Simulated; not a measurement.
# ScCo2SeB, r2SCAN: a self-consistent calculation at fixed positions

Program: an electronic-structure code (development build), plane waves with its own PAW datasets. The cell is a crystal's, with a point defect. It was generated, and needn't be a real material.

## Input

Lengths are in Å, energies in eV and positions fractional. Keys for the starting density, mixing and convergence are left out.

```yaml
crystal:
  lattice:
    - [4.35351, 0.103119, -0.042801]
    - [0.103119, 4.114982, 0.042885]
    - [-0.042801, 0.042885, 4.082013]
  atoms:
    - { symbol: Sc, position: [0.962791, 0.020021, 0.955155] }
    - { symbol: Co, position: [0.039165, 0.482414, 0.526622] }
    - { symbol: Se, position: [0.488969, 0.005707, 0.479196] }
    - { symbol: Co, position: [0.471361, 0.46344, 0.970482] }
    - { symbol: B, position: [0.537269, 0.490081, 0.536256] }
kpoints:
  mp_grid: { grid: [4, 5, 5], shift: [0.0, 0.5, 0.0] }
magnetization:
  spin_polarized: false
scf:
  occupations: { method: fermi_dirac }
  lower_state_search: "off"
hamiltonian:
  pseudopotentials: { kind: paw }
  xc: r2scan
basis:
  ecutwfc: 500
```

## Result

- Free energy: -18036.3011 eV per cell, -3607.2602 eV per atom (its zero depends on the PAW datasets)
- Energy extrapolated to zero smearing: -18036.2414 eV per cell
- Valence electrons: 64
- k-points at the start of the run: 51
- Spin: not polarised

Electrons near each atom are the smooth valence density's integral over a sphere (radii in Å: Sc 1.40, Co 1.39, Se 1.40, B 1.15). The spheres may overlap, only waves up to 11 Å⁻¹ are summed, and the values aren't ionic charges.

| Atom | Electrons |
|---|---|
| Sc 1 | 9.44 |
| Co 2 | 16.68 |
| Se 3 | 15.29 |
| Co 4 | 16.90 |
| B 5 | 3.25 |

Long-wave Fourier components of the smooth valence density, as its integral over the cell times exp(-iG·r), in electrons:

| h k l | d, Å | Re | Im |
|---|---|---|---|
| 1 0 0 | 4.349 | -7.30 | -4.71 |
| 0 1 0 | 4.111 | -9.87 | -6.47 |
| 0 0 1 | 4.081 | -7.03 | 6.11 |
| 1 1 0 | 3.063 | -4.21 | 6.85 |
| 1 0 -1 | 3.008 | -6.77 | 0.08 |
| 1 0 1 | 2.945 | -6.08 | 5.14 |
| 0 1 1 | 2.928 | -2.27 | -6.13 |
| 1 -1 0 | 2.917 | -2.92 | 4.42 |
| 0 1 -1 | 2.865 | -4.22 | 2.62 |
| 1 1 1 | 2.451 | 33.1 | 6.90 |
| 1 1 -1 | 2.448 | 35.6 | 0.94 |
| 1 -1 -1 | 2.407 | 35.0 | -4.54 |
| 1 -1 1 | 2.341 | 32.1 | 1.53 |
| 2 0 0 | 2.174 | 31.6 | 1.64 |

This state isn't known to be the ground state.
